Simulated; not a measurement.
# LuPt2, PBE: a self-consistent calculation at fixed positions

Program: an electronic-structure code (development build), plane waves with its own PAW datasets. The cell is a known structure type with other elements put in, at an estimated volume. It was generated, and needn't be a real material.

## Input

Lengths are in Å, energies in eV and positions fractional. Keys for the starting density, mixing and convergence are left out.

```yaml
crystal:
  lattice:
    - [0.0, 2.872473, 2.872473]
    - [2.872473, 0.0, 2.872473]
    - [2.872473, 2.872473, 0.0]
  atoms:
    - { symbol: Lu, position: [0.0, 0.0, 0.0] }
    - { symbol: Pt, position: [0.25, 0.25, 0.25] }
    - { symbol: Pt, position: [0.75, 0.75, 0.75] }
kpoints:
  mp_grid: { grid: [5, 5, 5], shift: [0.0, 0.0, 0.0] }
magnetization:
  spin_polarized: false
scf:
  occupations: { method: fermi_dirac }
  lower_state_search: "off"
hamiltonian:
  pseudopotentials: { kind: paw }
  xc: pbe
basis:
  ecutwfc: 420
```

## Result

- Free energy: -39777.4532 eV per cell, -13259.1511 eV per atom (its zero depends on the PAW datasets)
- Energy extrapolated to zero smearing: -39777.4472 eV per cell
- Valence electrons: 61
- k-points at the start of the run: 10
- Spin: not polarised

Electrons near each atom are the smooth valence density's integral over a sphere (radii in Å: Lu 1.40, Pt 1.40). The spheres may overlap, only waves up to 11 Å⁻¹ are summed, and the values aren't ionic charges.

| Atom | Electrons |
|---|---|
| Lu 1 | 24.21 |
| Pt 2 | 17.46 |
| Pt 3 | 17.46 |

Long-wave Fourier components of the smooth valence density, as its integral over the cell times exp(-iG·r), in electrons:

| h k l | d, Å | Re | Im |
|---|---|---|---|
| 0 0 1 | 3.317 | 18.3 | 0.00 |
| 0 1 0 | 3.317 | 18.3 | 0.00 |
| 1 0 0 | 3.317 | 18.3 | 0.00 |
| 1 1 1 | 3.317 | 18.3 | 0.00 |
| 0 1 1 | 2.873 | -4.00 | 0.00 |
| 1 0 1 | 2.873 | -4.00 | 0.00 |
| 1 1 0 | 2.873 | -4.00 | 0.00 |
| 0 1 -1 | 2.031 | 25.9 | 0.00 |
| 1 0 -1 | 2.031 | 25.9 | 0.00 |
| 1 1 2 | 2.031 | 25.9 | 0.00 |
| 1 2 1 | 2.031 | 25.9 | 0.00 |
| 1 -1 0 | 2.031 | 25.9 | 0.00 |
| 2 1 1 | 2.031 | 25.9 | 0.00 |
| 0 1 2 | 1.732 | 10.5 | 0.00 |

This state isn't known to be the ground state.
